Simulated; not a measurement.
# Cu2Ir4S8, r2SCAN: a self-consistent calculation at fixed positions

Program: an electronic-structure code (development build), plane waves with its own PAW datasets. The cell is a slab in vacuum. It was generated, and needn't be a real material.

## Input

Lengths are in Å, energies in eV and positions fractional. Keys for the starting density, mixing and convergence are left out.

```yaml
crystal:
  lattice:
    - [6.800179, 0.0, 0.0]
    - [0.118592, -6.936606, 0.0]
    - [0.0, 0.0, 21.13402449]
  atoms:
    - { symbol: Cu, position: [0.445966, 0.439392, 0.59780495] }
    - { symbol: Cu, position: [0.447564, 0.958704, 0.47338405] }
    - { symbol: Ir, position: [0.963426, 0.195085, 0.53017979] }
    - { symbol: Ir, position: [0.685341, 0.444905, 0.41561114] }
    - { symbol: Ir, position: [0.959689, 0.691422, 0.53864754] }
    - { symbol: Ir, position: [0.20831, 0.434709, 0.40994279] }
    - { symbol: S, position: [0.450624, 0.695537, 0.40219505] }
    - { symbol: S, position: [0.723007, 0.449207, 0.52057065] }
    - { symbol: S, position: [0.437055, 0.200737, 0.40346735] }
    - { symbol: S, position: [0.181778, 0.449575, 0.523297] }
    - { symbol: S, position: [0.948886, 0.203626, 0.42291648] }
    - { symbol: S, position: [0.716691, 0.960628, 0.54141656] }
    - { symbol: S, position: [0.932075, 0.684543, 0.42128125] }
    - { symbol: S, position: [0.198187, 0.947012, 0.53402999] }
kpoints:
  mp_grid: { grid: [3, 3, 1], shift: [0.0, 0.0, 0.0] }
magnetization:
  spin_polarized: false
scf:
  occupations: { method: cold, width: 0.203 }
  lower_state_search: "off"
hamiltonian:
  pseudopotentials: { kind: paw }
  xc: r2scan
efield:
  axis: 3
  dipole_correction: true
  amplitude: -0.077
basis:
  ecutwfc: 500
```

## Result

- Free energy: -68302.0710 eV per cell, -4878.7194 eV per atom (its zero depends on the PAW datasets)
- Energy extrapolated to zero smearing: -68302.0854 eV per cell
- Valence electrons: 154
- k-points at the start of the run: 5
- Spin: not polarised

Electrons near each atom are the smooth valence density's integral over a sphere (radii in Å: Cu 1.40, Ir 1.40, S 1.32). The spheres may overlap, only waves up to 11 Å⁻¹ are summed, and the values aren't ionic charges.

| Atom | Electrons |
|---|---|
| Cu 1 | 18.07 |
| Cu 2 | 18.85 |
| Ir 3 | 16.22 |
| Ir 4 | 16.12 |
| Ir 5 | 16.03 |
| Ir 6 | 16.01 |
| S 7 | 5.33 |
| S 8 | 5.61 |
| S 9 | 5.52 |
| S 10 | 5.61 |
| S 11 | 5.43 |
| S 12 | 5.37 |
| S 13 | 5.27 |
| S 14 | 5.51 |

Long-wave Fourier components of the smooth valence density, as its integral over the cell times exp(-iG·r), in electrons:

| h k l | d, Å | Re | Im |
|---|---|---|---|
| 0 0 1 | 21.134 | -139 | -10.5 |
| 0 0 2 | 10.567 | 98.8 | 15.5 |
| 0 0 3 | 7.045 | -48.7 | -12.6 |
| 0 1 0 | 6.937 | -28.1 | -13.7 |
| 1 0 0 | 6.799 | -4.69 | -4.45 |
| 0 1 1 | 6.591 | 18.8 | 14.3 |
| 0 1 -1 | 6.591 | 23.3 | 7.91 |
| 1 0 1 | 6.473 | 1.00 | 4.64 |
| 1 0 -1 | 6.473 | 1.89 | 1.31 |
| 0 1 2 | 5.799 | 0.97 | -9.15 |
| 0 1 -2 | 5.799 | -6.57 | 0.66 |
| 1 0 2 | 5.718 | 7.62 | -4.22 |
| 1 0 -2 | 5.718 | 5.58 | 5.54 |
| 0 0 4 | 5.284 | 4.76 | 3.28 |

This state isn't known to be the ground state.
